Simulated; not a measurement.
# Na4Br4, r2SCAN: a self-consistent calculation at fixed positions

Program: an electronic-structure code (development build), plane waves with its own PAW datasets. The cell is strained, with displaced atoms. It was generated, and needn't be a real material.

## Input

Lengths are in Å, energies in eV and positions fractional. Keys for the starting density, mixing and convergence are left out.

```yaml
crystal:
  lattice:
    - [-3.14003, 6.325663, 2.929255]
    - [2.952917, -3.310989, 5.967712]
    - [2.87425, 3.070418, -0.080952]
  atoms:
    - { symbol: Na, position: [0.989156, 0.005161, 0.97803] }
    - { symbol: Na, position: [0.012079, 0.508648, 0.502907] }
    - { symbol: Na, position: [0.507939, 0.757174, 0.750929] }
    - { symbol: Na, position: [0.506642, 0.25856, 0.256903] }
    - { symbol: Br, position: [0.24917, 0.366677, 0.883322] }
    - { symbol: Br, position: [0.278699, 0.891561, 0.382215] }
    - { symbol: Br, position: [0.749435, 0.10033, 0.619557] }
    - { symbol: Br, position: [0.745846, 0.619068, 0.118808] }
kpoints:
  mp_grid: { grid: [3, 3, 5], shift: [0.0, 0.0, 0.0] }
magnetization:
  spin_polarized: false
scf:
  occupations: { method: fermi_dirac, width: 0.0465 }
  lower_state_search: "off"
hamiltonian:
  pseudopotentials: { kind: paw }
  xc: r2scan
basis:
  ecutwfc: 500
```

## Result

- Free energy: -17140.1231 eV per cell, -2142.5154 eV per atom (its zero depends on the PAW datasets)
- Energy extrapolated to zero smearing: -17140.1231 eV per cell
- Valence electrons: 64
- k-points at the start of the run: 23
- Spin: not polarised

Electrons near each atom are the smooth valence density's integral over a sphere (radii in Å: Na 1.40, Br 1.40). The spheres may overlap, only waves up to 11 Å⁻¹ are summed, and the values aren't ionic charges.

| Atom | Electrons |
|---|---|
| Na 1 | 8.21 |
| Na 2 | 8.17 |
| Na 3 | 8.23 |
| Na 4 | 8.21 |
| Br 5 | 6.13 |
| Br 6 | 6.13 |
| Br 7 | 6.15 |
| Br 8 | 6.13 |

Long-wave Fourier components of the smooth valence density, as the integral over the cell of the density times exp(-iG·r), in electrons:

| h k l | d, Å | Re | Im |
|---|---|---|---|
| 0 1 0 | 7.247 | 1.09 | 0.05 |
| 1 0 0 | 7.087 | -1.29 | 0.77 |
| 1 -1 0 | 5.713 | 0.59 | 1.62 |
| 1 1 0 | 4.599 | -1.62 | 0.48 |
| 1 0 1 | 4.054 | 0.63 | 2.75 |
| 0 0 1 | 3.991 | -0.30 | 1.15 |
| 1 -1 1 | 3.735 | 0.31 | 1.69 |
| 0 2 0 | 3.624 | 1.91 | 0.27 |
| 1 -2 0 | 3.548 | 13.1 | 3.56 |
| 2 0 0 | 3.543 | 13.0 | -0.32 |
| 0 1 1 | 3.499 | -1.58 | 1.24 |
| 0 1 -1 | 3.493 | 13.1 | -2.43 |
| 2 -1 0 | 3.491 | 0.01 | 2.82 |
| 1 1 1 | 3.370 | 13.6 | -1.41 |

This state isn't known to be the ground state.
